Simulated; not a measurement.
# Al2C2Mg, r2SCAN0: a self-consistent calculation at fixed positions

Program: an electronic-structure code (development build), plane waves with its own PAW datasets. The cell is strained, with displaced atoms. It was generated, and needn't be a real material.

## Input

Lengths are in Å, energies in eV and positions fractional. Keys for the starting density, mixing and convergence are left out.

```yaml
crystal:
  lattice:
    - [3.403962, 0.082383, -0.095177]
    - [-1.630635, 2.85964, -0.019127]
    - [-0.163945, -0.132697, 5.59097]
  atoms:
    - { symbol: Al, position: [0.364635, 0.708361, 0.370685] }
    - { symbol: Al, position: [0.6435, 0.331776, 0.651395] }
    - { symbol: C, position: [0.313339, 0.617164, 0.764713] }
    - { symbol: C, position: [0.658122, 0.266258, 0.247258] }
    - { symbol: Mg, position: [0.986447, 0.941201, 0.03323] }
kpoints:
  mp_grid: { grid: [4, 4, 2], shift: [0, 0, 0] }
magnetization:
  spin_polarized: false
scf:
  occupations: { method: fermi_dirac }
hamiltonian:
  pseudopotentials: { kind: paw }
  xc: r2scan0
basis:
  ecutwfc: 500
```

## Result

The hybrid ran on the mesh above. Its free energy and density were then corrected to a 6×6×3 mesh, by adding the change that an r2SCAN run showed between the two meshes.

- Free energy: -3508.9002 eV per cell, -701.7800 eV per atom (its zero depends on the PAW datasets)
- Valence electrons: 24
- k-points at the start of the run: 20
- Spin: not polarised

Electrons near each atom are the smooth valence density's integral over a sphere (radii in Å: Al 1.40, C 1.06, Mg 1.40). The spheres may overlap, only waves up to 11 Å⁻¹ are summed, and the values aren't ionic charges.

| Atom | Electrons |
|---|---|
| Al 1 | 3.10 |
| Al 2 | 2.98 |
| C 3 | 3.93 |
| C 4 | 4.00 |
| Mg 5 | 9.34 |

Long-wave Fourier components of the smooth valence density, as its integral over the cell times exp(-iG·r), in electrons:

| h k l | d, Å | Re | Im |
|---|---|---|---|
| 0 0 1 | 5.580 | 6.63 | -1.65 |
| 1 0 0 | 2.992 | 3.98 | 0.41 |
| 0 1 0 | 2.896 | 4.20 | 1.74 |
| 1 -1 0 | 2.872 | 3.62 | -1.22 |
| 0 0 2 | 2.790 | 1.51 | -2.47 |
| 1 0 -1 | 2.720 | 3.07 | 1.47 |
| 0 1 -1 | 2.619 | 8.80 | 5.23 |
| 1 -1 -1 | 2.580 | 9.67 | -1.39 |
| 1 0 1 | 2.561 | 10.1 | -0.60 |
| 1 -1 1 | 2.528 | 2.93 | -2.04 |
| 0 1 1 | 2.525 | 3.33 | -0.21 |
| 1 0 -2 | 2.118 | 6.35 | 3.05 |
| 0 1 -2 | 2.056 | 5.18 | 4.72 |
| 1 -1 -2 | 2.026 | 7.16 | 0.45 |

This state isn't known to be the ground state.
